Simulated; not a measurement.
# Pr4Pd4Sn4, a composed functional: a self-consistent calculation at fixed positions

Program: an electronic-structure code (development build), plane waves with its own PAW datasets. The cell is a slab in vacuum. It was generated, and needn't be a real material.

## Input

Lengths are in Å, energies in eV and positions fractional. Keys for the starting density, mixing and convergence are left out.

```yaml
crystal:
  lattice:
    - [7.547614, 0.0, 0.0]
    - [0.011794, 4.758527, 0.0]
    - [0.0, 0.0, 17.775918]
  atoms:
    - { symbol: Pr, position: [0.054799, 0.388366, 0.418178] }
    - { symbol: Pr, position: [0.467074, 0.853635, 0.205911] }
    - { symbol: Pr, position: [0.476449, 0.287026, 0.020033] }
    - { symbol: Pr, position: [0.010049, 0.786896, 0.251727] }
    - { symbol: Pd, position: [0.183229, 0.268837, 0.147054] }
    - { symbol: Pd, position: [0.330979, 0.856613, 0.392469] }
    - { symbol: Pd, position: [0.730231, 0.25133, 0.286189] }
    - { symbol: Pd, position: [0.788981, 0.77972, 0.064064] }
    - { symbol: Sn, position: [0.358786, 0.325506, 0.292806] }
    - { symbol: Sn, position: [0.176341, 0.814202, 0.070003] }
    - { symbol: Sn, position: [0.821578, 0.284859, 0.158424] }
    - { symbol: Sn, position: [0.71113, 0.849102, 0.370957] }
kpoints:
  mp_grid: { grid: [3, 4, 1], shift: [0.0, 0.5, 0.0] }
magnetization:
  spin_polarized: false
scf:
  occupations: { method: cold, width: 0.1219 }
  lower_state_search: "off"
hamiltonian:
  pseudopotentials: { kind: paw }
  xc:
    exchange: { pbe: { weight: 1.0, kappa: 0.485, mu: 0.1749 } }
    correlation: pbe
basis:
  ecutwfc: 420
```

## Result

- Free energy: -79160.5957 eV per cell, -6596.7163 eV per atom (its zero depends on the PAW datasets)
- Energy extrapolated to zero smearing: -79160.4720 eV per cell
- Valence electrons: 180
- k-points at the start of the run: 6
- Spin: not polarised

Electrons near each atom are the smooth valence density's integral over a sphere (radii in Å: Pr 1.40, Pd 1.40, Sn 1.40). The spheres may overlap, only waves up to 11 Å⁻¹ are summed, and the values aren't ionic charges.

| Atom | Electrons |
|---|---|
| Pr 1 | 10.34 |
| Pr 2 | 10.44 |
| Pr 3 | 10.31 |
| Pr 4 | 10.40 |
| Pd 5 | 17.32 |
| Pd 6 | 17.10 |
| Pd 7 | 17.53 |
| Pd 8 | 17.06 |
| Sn 9 | 12.38 |
| Sn 10 | 12.28 |
| Sn 11 | 12.41 |
| Sn 12 | 12.32 |

Long-wave Fourier components of the smooth valence density, as its integral over the cell times exp(-iG·r), in electrons:

| h k l | d, Å | Re | Im |
|---|---|---|---|
| 0 0 1 | 17.776 | 20.8 | -123 |
| 0 0 2 | 8.888 | -17.6 | -5.68 |
| 1 0 0 | 7.548 | 0.44 | -2.84 |
| 1 0 1 | 6.947 | 5.04 | 3.20 |
| 1 0 -1 | 6.947 | 4.16 | 5.67 |
| 0 0 3 | 5.925 | 18.9 | -32.8 |
| 1 0 2 | 5.753 | 2.40 | -23.7 |
| 1 0 -2 | 5.753 | 2.33 | 9.66 |
| 0 1 0 | 4.758 | 12.4 | -3.11 |
| 1 0 3 | 4.661 | -31.9 | 0.51 |
| 1 0 -3 | 4.661 | -8.96 | 22.2 |
| 0 1 1 | 4.597 | -10.6 | -11.6 |
| 0 1 -1 | 4.597 | 8.54 | 5.40 |
| 0 0 4 | 4.444 | -16.3 | -14.8 |

This state isn't known to be the ground state.
